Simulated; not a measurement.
# AuCrS2, PBE0: a self-consistent calculation at fixed positions

Program: an electronic-structure code (development build), plane waves with its own PAW datasets. The cell matches entry 1510099 of the Crystallography Open Database, at 0.998 times its volume per atom.

## Input

Lengths are in Å, energies in eV and positions fractional. Keys for the starting density, mixing and convergence are left out.

```yaml
crystal:
  lattice:
    - [1.73981984, 1.00448204, 7.14886443]
    - [-1.73981984, 1.00448204, 7.14886443]
    - [0.0, -2.00897407, 7.14886443]
  atoms:
    - { symbol: Au, position: [0.8327, 0.8328, 0.8327], spin: 0.0 }
    - { symbol: Cr, position: [0.3333, 0.3333, 0.3333], spin: 3.0 }
    - { symbol: S, position: [0.9403, 0.9404, 0.9403], spin: 0.0 }
    - { symbol: S, position: [0.7253, 0.7254, 0.7253], spin: 0.0 }
kpoints:
  mp_grid: { grid: [6, 6, 6], shift: [0, 0, 0] }
magnetization:
  spin_polarized: true
scf:
  occupations: { method: fermi_dirac }
hamiltonian:
  pseudopotentials: { kind: paw }
  xc: pbe0
basis:
  ecutwfc: 420
```

## Result

- Free energy: -18334.7332 eV per cell, -4583.6833 eV per atom (its zero depends on the PAW datasets)
- Energy extrapolated to zero smearing: -18334.7332 eV per cell
- Valence electrons: 45
- k-points at the start of the run: 68
- Spin: collinear
- Total spin moment of the cell: about 3.0 μB

Electrons near each atom are the smooth valence density's integral over a sphere (radii in Å: Au 1.40, Cr 1.40, S 1.32). The spheres may overlap, only waves up to 11 Å⁻¹ are summed, and the values aren't ionic charges. The spin moments are the program's own, from other spheres that don't overlap.

| Atom | Electrons | Spin moment, μB |
|---|---|---|
| Au 1 | 17.91 | -0.01 |
| Cr 2 | 13.51 | 2.78 |
| S 3 | 5.60 | -0.07 |
| S 4 | 5.61 | -0.07 |

Long-wave Fourier components of the smooth valence density, as its integral over the cell times exp(-iG·r), in electrons:

| h k l | d, Å | Re | Im |
|---|---|---|---|
| 1 1 1 | 7.149 | 0.07 | -0.14 |
| 2 2 2 | 3.574 | 19.6 | 0.24 |
| 1 0 0 | 2.984 | 3.14 | 5.56 |
| 0 0 1 | 2.984 | 3.14 | 5.56 |
| 0 1 0 | 2.984 | 3.15 | 5.56 |
| 1 0 1 | 2.901 | -10.9 | 18.6 |
| 0 1 1 | 2.901 | -10.8 | 18.6 |
| 1 1 0 | 2.901 | -10.8 | 18.6 |
| 2 1 1 | 2.627 | -7.45 | -13.1 |
| 1 1 2 | 2.627 | -7.45 | -13.1 |
| 1 2 1 | 2.627 | -7.45 | -13.1 |
| 2 1 2 | 2.466 | -0.79 | 1.62 |
| 2 2 1 | 2.466 | -0.80 | 1.62 |
| 1 2 2 | 2.466 | -0.80 | 1.62 |

This state isn't known to be the ground state. A hybrid can settle in a wrong state on a partly filled d or f shell, so these values are doubtful.
